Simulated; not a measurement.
# Tl2CdGeBi4, a composed functional: a self-consistent calculation at fixed positions

Program: an electronic-structure code (development build), plane waves with its own PAW datasets. The cell is a known structure type with other elements put in, then strained and with its atoms displaced. It was generated, and needn't be a real material.

## Input

Lengths are in Å, energies in eV and positions fractional. Keys for the starting density, mixing and convergence are left out.

```yaml
crystal:
  lattice:
    - [-4.23421, 4.198008, 3.513758]
    - [4.135175, -4.158819, 3.350047]
    - [4.160576, 4.085186, -3.467343]
  atoms:
    - { symbol: Tl, position: [0.488575, 0.977382, 0.451785] }
    - { symbol: Tl, position: [0.026066, 0.486097, 0.502881] }
    - { symbol: Cd, position: [0.481922, 0.502908, 0.983099] }
    - { symbol: Ge, position: [0.996022, 0.997092, 0.001735] }
    - { symbol: Bi, position: [0.959707, 0.947201, 0.350294] }
    - { symbol: Bi, position: [0.051686, 0.407221, 0.990348] }
    - { symbol: Bi, position: [0.609778, 0.607684, 0.642849] }
    - { symbol: Bi, position: [0.398698, 0.047751, 0.006874] }
kpoints:
  mp_grid: { grid: [4, 4, 3], shift: [0.5, 0.0, 0.5] }
magnetization:
  spin_polarized: false
scf:
  occupations: { method: fermi_dirac }
  lower_state_search: "off"
hamiltonian:
  pseudopotentials: { kind: paw }
  xc:
    exchange: { pbe: { weight: 1.0, kappa: 0.553, mu: 0.2153 } }
    correlation: lda
basis:
  ecutwfc: 420
```

## Result

- Free energy: -85561.1623 eV per cell, -10695.1453 eV per atom (its zero depends on the PAW datasets)
- Energy extrapolated to zero smearing: -85561.0752 eV per cell
- Valence electrons: 120
- k-points at the start of the run: 24
- Spin: not polarised

Electrons near each atom are the smooth valence density's integral over a sphere (radii in Å: Tl 1.40, Cd 1.40, Ge 1.40, Bi 1.40). The spheres may overlap, only waves up to 11 Å⁻¹ are summed, and the values aren't ionic charges.

| Atom | Electrons |
|---|---|
| Tl 1 | 11.28 |
| Tl 2 | 11.26 |
| Cd 3 | 18.89 |
| Ge 4 | 13.29 |
| Bi 5 | 12.96 |
| Bi 6 | 12.95 |
| Bi 7 | 12.96 |
| Bi 8 | 12.92 |

Long-wave Fourier components of the smooth valence density, as its integral over the cell times exp(-iG·r), in electrons:

| h k l | d, Å | Re | Im |
|---|---|---|---|
| 1 -1 0 | 5.912 | 18.7 | 4.50 |
| 0 0 1 | 5.809 | 18.8 | -1.36 |
| 1 0 -1 | 5.362 | -1.11 | -2.51 |
| 1 0 0 | 5.312 | -1.11 | -4.40 |
| 0 1 -1 | 5.255 | -1.92 | 5.67 |
| 0 1 0 | 5.214 | -1.82 | 2.34 |
| 1 -1 -1 | 4.146 | 20.8 | -4.02 |
| 1 -1 1 | 4.141 | 17.8 | 3.40 |
| 1 1 -1 | 3.431 | 7.00 | 1.35 |
| 2 -1 -1 | 3.322 | -4.73 | 22.7 |
| 2 -1 0 | 3.309 | -3.98 | 24.0 |
| 1 0 -2 | 3.272 | -6.02 | -21.0 |
| 1 -2 1 | 3.247 | -4.10 | -23.3 |
| 0 1 -2 | 3.246 | -7.23 | -22.5 |

This state isn't known to be the ground state.
